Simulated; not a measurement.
# CoSrS2, PBE: a self-consistent calculation at fixed positions

Program: an electronic-structure code (development build), plane waves with its own PAW datasets. The cell is a known structure type with other elements put in, at an estimated volume. It was generated, and needn't be a real material.

## Input

Lengths are in Å, energies in eV and positions fractional. Keys for the starting density, mixing and convergence are left out.

```yaml
crystal:
  lattice:
    - [0.0, -1.89972793, 3.14205043]
    - [0.94411656, -3.54825562, 0.0]
    - [7.13972435, 0.0, 0.0]
  atoms:
    - { symbol: Co, position: [0.0, 0.0, 0.0], spin: 3, spin_axis: [1.0, 0.0, 0.0] }
    - { symbol: Sr, position: [0.5, 0.0, 0.5] }
    - { symbol: S, position: [0.264, 0.472, 0.792] }
    - { symbol: S, position: [0.736, 0.528, 0.208] }
kpoints:
  mp_grid: { grid: [6, 6, 3], shift: [0.0, 0.0, 0.0] }
magnetization:
  noncollinear: true
  spin_orbit: false
  spin_spiral: { q: [0.0, 0.0, 0.0] }
scf:
  occupations: { method: fermi_dirac }
hamiltonian:
  pseudopotentials: { kind: paw }
  xc: pbe
basis:
  ecutwfc: 420
```

## Result

- Free energy: -10477.7522 eV per cell, -2619.4381 eV per atom (its zero depends on the PAW datasets)
- Energy extrapolated to zero smearing: -10477.6747 eV per cell
- Valence electrons: 39
- k-points at the start of the run: 34
- Spin: spinor wavefunctions

Electrons near each atom are the smooth valence density's integral over a sphere (radii in Å: Co 1.39, Sr 1.40, S 1.32). The spheres may overlap, only waves up to 11 Å⁻¹ are summed, and the values aren't ionic charges. The spin moments are the program's own, under a smooth weight round each atom that overlaps its neighbours', so an atom can show some of a neighbour's spin and they needn't add up to the total. Each is in the spiral's frame at its atom.

| Atom | Electrons | Spin moment (x, y, z), μB |
|---|---|---|
| Co 1 | 16.11 | 2.23, 0.00, 0.00 |
| Sr 2 | 8.15 | 0.03, 0.00, 0.00 |
| S 3 | 5.40 | 0.16, 0.00, 0.00 |
| S 4 | 5.40 | 0.16, 0.00, 0.00 |

Long-wave Fourier components of the smooth valence density, as its integral over the cell times exp(-iG·r), in electrons:

| h k l | d, Å | Re | Im |
|---|---|---|---|
| 0 0 1 | 6.818 | 10.3 | 0.00 |
| 0 0 2 | 3.409 | 12.8 | 0.00 |
| 1 1 0 | 3.142 | 7.36 | 0.00 |
| 0 1 1 | 3.142 | 7.36 | 0.00 |
| 1 0 0 | 3.142 | 7.36 | 0.00 |
| 0 1 0 | 3.036 | 11.9 | 0.00 |
| 1 0 -1 | 3.036 | 11.9 | 0.00 |
| 1 1 1 | 3.036 | 11.9 | 0.00 |
| 1 1 -1 | 2.700 | 19.9 | 0.00 |
| 0 1 2 | 2.700 | 19.9 | 0.00 |
| 1 0 1 | 2.700 | 19.9 | 0.00 |
| 0 1 -1 | 2.510 | 6.21 | 0.00 |
| 1 0 -2 | 2.510 | 6.21 | 0.00 |
| 1 1 2 | 2.510 | 6.21 | 0.00 |

This state isn't known to be the ground state.
